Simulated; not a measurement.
# PEr, a composed functional: a self-consistent calculation at fixed positions

Program: an electronic-structure code (development build), plane waves with its own PAW datasets. The cell is a known structure type with other elements put in, at an estimated volume. It was generated, and needn't be a real material.

## Input

Lengths are in Å, energies in eV and positions fractional. Keys for the starting density, mixing and convergence are left out.

```yaml
crystal:
  lattice:
    - [0.0, 2.827103, 2.827103]
    - [2.827103, 0.0, 2.827103]
    - [2.827103, 2.827103, 0.0]
  atoms:
    - { symbol: P, position: [0.0, 0.0, 0.0] }
    - { symbol: Er, position: [0.5, 0.5, 0.5] }
kpoints:
  mp_grid: { grid: [6, 6, 6], shift: [0.0, 0.0, 0.0] }
magnetization:
  spin_polarized: false
scf:
  occupations: { method: fermi_dirac, width: 0.0107 }
  lower_state_search: standard
hamiltonian:
  pseudopotentials: { kind: paw }
  xc: { exchange: r2scan, correlation: pbesol }
basis:
  ecutwfc: 500
```

## Result

- Free energy: -12872.6619 eV per cell, -6436.3310 eV per atom (its zero depends on the PAW datasets)
- Energy extrapolated to zero smearing: -12872.6545 eV per cell
- Valence electrons: 27
- k-points at the start of the run: 112 (the crystal's symmetry wasn't imposed)
- Spin: not polarised

Electrons near each atom are the smooth valence density's integral over a sphere (radii in Å: P 1.39, Er 1.40). The spheres may overlap, only waves up to 11 Å⁻¹ are summed, and the values aren't ionic charges.

| Atom | Electrons |
|---|---|
| P 1 | 4.66 |
| Er 2 | 19.90 |

Long-wave Fourier components of the smooth valence density, as its integral over the cell times exp(-iG·r), in electrons:

| h k l | d, Å | Re | Im |
|---|---|---|---|
| 0 0 1 | 3.264 | -13.0 | 0.00 |
| 0 1 0 | 3.264 | -13.0 | 0.00 |
| 1 0 0 | 3.264 | -13.0 | 0.00 |
| 1 1 1 | 3.264 | -13.0 | 0.00 |
| 0 1 1 | 2.827 | 15.5 | 0.00 |
| 1 0 1 | 2.827 | 15.5 | 0.00 |
| 1 1 0 | 2.827 | 15.5 | 0.00 |
| 0 1 -1 | 1.999 | 10.5 | 0.00 |
| 1 0 -1 | 1.999 | 10.5 | 0.00 |
| 1 1 2 | 1.999 | 10.5 | 0.00 |
| 1 -1 0 | 1.999 | 10.5 | 0.00 |
| 1 2 1 | 1.999 | 10.5 | 0.00 |
| 2 1 1 | 1.999 | 10.5 | 0.00 |
| 0 1 2 | 1.705 | -8.40 | 0.00 |

This state isn't known to be the ground state.
